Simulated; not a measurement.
# Pb3Th, r2SCAN: a self-consistent calculation at fixed positions

Program: an electronic-structure code (development build), plane waves with its own PAW datasets. The cell is a known structure type with other elements put in, at an estimated volume, with no exact symmetry. It was generated, and needn't be a real material.

## Input

Lengths are in Å, energies in eV and positions fractional. Keys for the starting density, mixing and convergence are left out.

```yaml
crystal:
  lattice:
    - [4.93230027, -0.06159679, -0.06648378]
    - [-0.06159679, 4.80052734, -0.03784303]
    - [-0.06648378, -0.03784303, 4.82261726]
  atoms:
    - { symbol: Pb, position: [0.977714, 0.493192, 0.471716] }
    - { symbol: Pb, position: [0.435349, 0.981443, 0.505719] }
    - { symbol: Pb, position: [0.459281, 0.493826, 0.030688] }
    - { symbol: Th, position: [0.055917, 0.035971, 0.006288] }
kpoints:
  mp_grid: { grid: [4, 4, 4], shift: [0.5, 0.0, 0.5] }
magnetization:
  spin_polarized: false
scf:
  occupations: { method: fermi_dirac }
  lower_state_search: "off"
hamiltonian:
  pseudopotentials: { kind: paw }
  xc: r2scan
basis:
  ecutwfc: 500
```

## Result

- Free energy: -49007.2067 eV per cell, -12251.8017 eV per atom (its zero depends on the PAW datasets)
- Energy extrapolated to zero smearing: -49007.1401 eV per cell
- Valence electrons: 54
- k-points at the start of the run: 32
- Spin: not polarised

Electrons near each atom are the smooth valence density's integral over a sphere (radii in Å: Pb 1.40, Th 1.40). The spheres may overlap, only waves up to 11 Å⁻¹ are summed, and the values aren't ionic charges.

| Atom | Electrons |
|---|---|
| Pb 1 | 12.16 |
| Pb 2 | 12.18 |
| Pb 3 | 12.19 |
| Th 4 | 8.60 |

Long-wave Fourier components of the smooth valence density, as its integral over the cell times exp(-iG·r), in electrons:

| h k l | d, Å | Re | Im |
|---|---|---|---|
| 1 0 0 | 4.930 | -2.62 | -8.16 |
| 0 0 1 | 4.821 | -3.33 | -3.86 |
| 0 1 0 | 4.799 | -3.58 | -1.31 |
| 1 0 -1 | 3.495 | -3.98 | -1.32 |
| 1 -1 0 | 3.484 | -3.59 | -2.14 |
| 0 1 -1 | 3.429 | -3.59 | -5.29 |
| 1 0 1 | 3.400 | -4.35 | -2.05 |
| 1 1 0 | 3.395 | -3.75 | -6.00 |
| 0 1 1 | 3.374 | -4.07 | 1.18 |
| 1 -1 -1 | 2.834 | 23.5 | 4.20 |
| 1 1 -1 | 2.817 | 21.9 | 5.29 |
| 1 -1 1 | 2.813 | 23.7 | 3.24 |
| 1 1 1 | 2.737 | 21.4 | 4.43 |
| 2 0 0 | 2.465 | 16.6 | 7.27 |

This state isn't known to be the ground state.
